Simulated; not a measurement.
# Ba3Bi3Na3, PBE: a self-consistent calculation at fixed positions

Program: an electronic-structure code (development build), plane waves with its own PAW datasets. The cell is strained, with displaced atoms. It was generated, and needn't be a real material.

## Input

Lengths are in Å, energies in eV and positions fractional. Keys for the starting density, mixing and convergence are left out.

```yaml
crystal:
  lattice:
    - [4.278031, 7.207527, -0.07829]
    - [-4.375162, 7.263606, -0.206091]
    - [0.075734, -0.097297, 4.984578]
  atoms:
    - { symbol: Ba, position: [0.414275, 0.58061, 0.971817] }
    - { symbol: Ba, position: [0.587921, 0.996462, 0.98938] }
    - { symbol: Ba, position: [0.009001, 0.435866, 0.995734] }
    - { symbol: Bi, position: [0.985496, 0.014661, 0.03046] }
    - { symbol: Na, position: [0.257621, 0.966761, 0.513918] }
    - { symbol: Na, position: [0.99185, 0.755216, 0.477252] }
    - { symbol: Na, position: [0.739623, 0.253882, 0.507359] }
    - { symbol: Bi, position: [0.664034, 0.667221, 0.464966] }
    - { symbol: Bi, position: [0.363536, 0.3275, 0.474702] }
kpoints:
  mp_grid: { grid: [3, 3, 4], shift: [0.0, 0.5, 0.0] }
magnetization:
  spin_polarized: false
scf:
  occupations: { method: fermi_dirac }
  lower_state_search: "off"
hamiltonian:
  pseudopotentials: { kind: paw }
  xc: pbe
basis:
  ecutwfc: 420
```

## Result

- Free energy: -59503.9099 eV per cell, -6611.5455 eV per atom (its zero depends on the PAW datasets)
- Energy extrapolated to zero smearing: -59503.9081 eV per cell
- Valence electrons: 102
- k-points at the start of the run: 19
- Spin: not polarised

Electrons near each atom are the smooth valence density's integral over a sphere (radii in Å: Ba 1.40, Bi 1.40, Na 1.40). The spheres may overlap, only waves up to 11 Å⁻¹ are summed, and the values aren't ionic charges.

| Atom | Electrons |
|---|---|
| Ba 1 | 7.39 |
| Ba 2 | 7.39 |
| Ba 3 | 7.36 |
| Bi 4 | 12.96 |
| Na 5 | 8.29 |
| Na 6 | 8.31 |
| Na 7 | 8.35 |
| Bi 8 | 13.01 |
| Bi 9 | 13.02 |

Long-wave Fourier components of the smooth valence density, as the integral over the cell of the density times exp(-iG·r), in electrons:

| h k l | d, Å | Re | Im |
|---|---|---|---|
| 0 1 0 | 7.464 | 2.26 | 1.21 |
| 1 0 0 | 7.383 | -0.69 | 2.67 |
| 1 1 0 | 7.231 | 5.09 | 2.83 |
| 0 0 1 | 4.980 | -15.9 | -5.06 |
| 1 -1 0 | 4.325 | 16.7 | -5.24 |
| 1 2 0 | 4.233 | 21.9 | -7.52 |
| 0 1 -1 | 4.233 | 7.91 | -1.46 |
| 2 1 0 | 4.189 | 15.5 | 2.35 |
| 1 1 -1 | 4.178 | 5.42 | -0.72 |
| 1 0 1 | 4.139 | 13.8 | -2.39 |
| 1 0 -1 | 4.118 | 10.6 | 1.19 |
| 0 1 1 | 4.058 | 9.90 | -1.62 |
| 1 1 1 | 4.029 | 7.23 | 0.64 |
| 0 2 0 | 3.732 | 1.97 | 1.21 |

This state isn't known to be the ground state.
